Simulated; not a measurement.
# Cu4As4S4, r2SCAN: a self-consistent calculation at fixed positions

Program: an electronic-structure code (development build), plane waves with its own PAW datasets. The cell matches entry 9011060 of the Crystallography Open Database, at 0.990 times its volume per atom.

## Input

Lengths are in Å, energies in eV and positions fractional. Keys for the starting density, mixing and convergence are left out.

```yaml
crystal:
  lattice:
    - [11.31319697, 0.0, 0.0]
    - [0.0, 5.43830861, 0.0]
    - [0.0, 0.0, 3.73684365]
  atoms:
    - { symbol: Cu, position: [0.32617, 0.43823, 0.22992] }
    - { symbol: Cu, position: [0.67383, 0.56177, 0.72992] }
    - { symbol: Cu, position: [0.17383, 0.93823, 0.72992] }
    - { symbol: Cu, position: [0.82617, 0.06177, 0.22992] }
    - { symbol: As, position: [0.48668, 0.14766, 0.21867] }
    - { symbol: As, position: [0.51332, 0.85234, 0.71867] }
    - { symbol: As, position: [0.01332, 0.64766, 0.71867] }
    - { symbol: As, position: [0.98668, 0.35234, 0.21867] }
    - { symbol: S, position: [0.16668, 0.17903, 0.21283] }
    - { symbol: S, position: [0.83332, 0.82097, 0.71283] }
    - { symbol: S, position: [0.33332, 0.67903, 0.71283] }
    - { symbol: S, position: [0.66668, 0.32097, 0.21283] }
kpoints:
  mp_grid: { grid: [2, 4, 5], shift: [0.0, 0.0, 0.0] }
magnetization:
  spin_polarized: false
scf:
  occupations: { method: cold, width: 0.0687 }
  lower_state_search: "off"
hamiltonian:
  pseudopotentials: { kind: paw }
  xc: r2scan
basis:
  ecutwfc: 500
```

## Result

- Free energy: -49609.2834 eV per cell, -4134.1070 eV per atom (its zero depends on the PAW datasets)
- Energy extrapolated to zero smearing: -49609.2829 eV per cell
- Valence electrons: 160
- k-points at the start of the run: 18
- Spin: not polarised

Electrons near each atom are the smooth valence density's integral over a sphere (radii in Å: Cu 1.40, As 1.40, S 1.32). The spheres may overlap, only waves up to 11 Å⁻¹ are summed, and the values aren't ionic charges.

| Atom | Electrons |
|---|---|
| Cu 1 | 18.83 |
| Cu 2 | 18.83 |
| Cu 3 | 18.83 |
| Cu 4 | 18.83 |
| As 5 | 14.21 |
| As 6 | 14.21 |
| As 7 | 14.21 |
| As 8 | 14.21 |
| S 9 | 5.52 |
| S 10 | 5.52 |
| S 11 | 5.52 |
| S 12 | 5.52 |

Long-wave Fourier components of the smooth valence density, as its integral over the cell times exp(-iG·r), in electrons:

| h k l | d, Å | Re | Im |
|---|---|---|---|
| 2 0 0 | 5.657 | 1.87 | 0.00 |
| 1 1 0 | 4.901 | 2.82 | 0.00 |
| 1 -1 0 | 4.901 | 2.82 | 0.00 |
| 2 1 0 | 3.920 | 14.7 | 0.00 |
| 2 -1 0 | 3.920 | -14.7 | 0.00 |
| 2 0 1 | 3.118 | 45.6 | 5.21 |
| 2 0 -1 | 3.118 | -45.6 | 5.21 |
| 3 1 0 | 3.099 | -82.9 | 0.00 |
| 3 -1 0 | 3.099 | -82.9 | 0.00 |
| 0 1 1 | 3.080 | -63.6 | -11.4 |
| 0 1 -1 | 3.080 | 63.6 | -11.4 |
| 1 1 1 | 2.972 | 41.8 | 4.74 |
| 1 1 -1 | 2.972 | -41.8 | 4.74 |
| 1 -1 1 | 2.972 | 41.8 | 4.74 |

This state isn't known to be the ground state.
